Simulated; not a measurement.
# Ru2Si2Ho, PBE: a self-consistent calculation at fixed positions

Program: an electronic-structure code (development build), plane waves with its own PAW datasets. The cell is disordered. It was generated, and needn't be a real material.

## Input

Lengths are in Å, energies in eV and positions fractional. Keys for the starting density, mixing and convergence are left out.

```yaml
crystal:
  lattice:
    - [4.555916, -1.628566, -0.653394]
    - [-0.821511, 4.841292, -0.07046]
    - [0.395651, 0.02756, 4.289617]
  atoms:
    - { symbol: Ru, position: [0.204007, 0.897032, 0.415729] }
    - { symbol: Ru, position: [0.828254, 0.262194, 0.403854] }
    - { symbol: Si, position: [0.452684, 0.462115, 0.361136] }
    - { symbol: Si, position: [0.125903, 0.457678, 0.912439] }
    - { symbol: Ho, position: [0.760642, 0.823795, 0.888413] }
kpoints:
  mp_grid: { grid: [4, 4, 4], shift: [0.5, 0.5, 0.5] }
magnetization:
  spin_polarized: false
scf:
  occupations: { method: fermi_dirac }
  lower_state_search: "off"
hamiltonian:
  pseudopotentials: { kind: paw }
  xc: pbe
basis:
  ecutwfc: 420
```

## Result

- Free energy: -24345.6958 eV per cell, -4869.1392 eV per atom (its zero depends on the PAW datasets)
- Energy extrapolated to zero smearing: -24345.3469 eV per cell
- Valence electrons: 61
- k-points at the start of the run: 32
- Spin: not polarised

Electrons near each atom are the smooth valence density's integral over a sphere (radii in Å: Ru 1.40, Si 1.40, Ho 1.40). The spheres may overlap, only waves up to 11 Å⁻¹ are summed, and the values aren't ionic charges.

| Atom | Electrons |
|---|---|
| Ru 1 | 15.00 |
| Ru 2 | 15.21 |
| Si 3 | 3.56 |
| Si 4 | 3.50 |
| Ho 5 | 19.19 |

Long-wave Fourier components of the smooth valence density, as its integral over the cell times exp(-iG·r), in electrons:

| h k l | d, Å | Re | Im |
|---|---|---|---|
| 0 0 1 | 4.296 | -7.72 | -3.12 |
| 0 1 0 | 4.294 | 12.1 | 8.80 |
| 1 0 0 | 4.264 | 9.84 | 13.4 |
| 1 -1 0 | 4.216 | 0.70 | 1.74 |
| 1 0 -1 | 3.138 | 4.40 | 13.4 |
| 0 1 -1 | 3.123 | 8.94 | 11.7 |
| 1 -1 -1 | 3.033 | 25.0 | -4.30 |
| 1 -1 1 | 2.986 | 12.4 | 23.0 |
| 0 1 1 | 2.958 | -11.9 | 12.7 |
| 1 0 1 | 2.926 | -12.5 | 8.41 |
| 1 1 0 | 2.483 | 2.93 | -2.56 |
| 1 -2 0 | 2.454 | -0.66 | -19.5 |
| 2 -1 0 | 2.438 | -17.9 | 6.99 |
| 1 1 -1 | 2.220 | -9.01 | 22.7 |

This state isn't known to be the ground state.
